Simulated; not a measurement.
# SrCd4Sb2, PBE: a self-consistent calculation at fixed positions

Program: an electronic-structure code (development build), plane waves with its own PAW datasets. The cell is a known structure type with other elements put in, then strained and with its atoms displaced. It was generated, and needn't be a real material.

## Input

Lengths are in Å, energies in eV and positions fractional. Keys for the starting density, mixing and convergence are left out.

```yaml
crystal:
  lattice:
    - [4.884041, -0.013485, 0.005461]
    - [-2.453699, 4.278853, -0.015369]
    - [0.017397, -2.873755, 8.798484]
  atoms:
    - { symbol: Sr, position: [0.958213, 0.996899, 0.002245] }
    - { symbol: Cd, position: [0.211004, 0.364068, 0.458673] }
    - { symbol: Cd, position: [0.864861, 0.713464, 0.57135] }
    - { symbol: Cd, position: [0.420839, 0.814022, 0.312641] }
    - { symbol: Cd, position: [0.629156, 0.087353, 0.691589] }
    - { symbol: Sb, position: [0.258848, 0.513188, 0.748178] }
    - { symbol: Sb, position: [0.694185, 0.448384, 0.261363] }
kpoints:
  mp_grid: { grid: [4, 5, 2], shift: [0.0, 0.5, 0.0] }
magnetization:
  spin_polarized: false
scf:
  occupations: { method: fermi_dirac }
  lower_state_search: "off"
hamiltonian:
  pseudopotentials: { kind: paw }
  xc: pbe
basis:
  ecutwfc: 420
```

## Result

- Free energy: -49530.1488 eV per cell, -7075.7355 eV per atom (its zero depends on the PAW datasets)
- Energy extrapolated to zero smearing: -49530.1049 eV per cell
- Valence electrons: 120
- k-points at the start of the run: 22
- Spin: not polarised

Electrons near each atom are the smooth valence density's integral over a sphere (radii in Å: Sr 1.40, Cd 1.40, Sb 1.40). The spheres may overlap, only waves up to 11 Å⁻¹ are summed, and the values aren't ionic charges.

| Atom | Electrons |
|---|---|
| Sr 1 | 7.97 |
| Cd 2 | 18.95 |
| Cd 3 | 18.88 |
| Cd 4 | 18.85 |
| Cd 5 | 18.92 |
| Sb 6 | 13.29 |
| Sb 7 | 13.21 |

Long-wave Fourier components of the smooth valence density, as its integral over the cell times exp(-iG·r), in electrons:

| h k l | d, Å | Re | Im |
|---|---|---|---|
| 0 0 1 | 8.790 | -41.8 | 3.44 |
| 0 0 2 | 4.395 | -15.6 | -2.82 |
| 0 1 -1 | 4.221 | 6.20 | -12.2 |
| 1 -1 0 | 4.193 | -3.51 | 15.8 |
| 1 0 0 | 4.176 | -9.08 | 1.43 |
| 0 1 0 | 4.057 | -9.43 | 7.33 |
| 1 -1 1 | 4.051 | -8.52 | -5.85 |
| 1 0 -1 | 4.029 | 7.84 | -5.36 |
| 0 1 -2 | 3.595 | -1.54 | 5.77 |
| 1 -1 -1 | 3.564 | 5.70 | -2.21 |
| 1 0 1 | 3.559 | -3.78 | 12.3 |
| 1 -1 2 | 3.317 | 18.3 | -6.19 |
| 0 1 1 | 3.310 | 17.8 | 2.43 |
| 1 0 -2 | 3.301 | 8.16 | 2.32 |

This state isn't known to be the ground state.
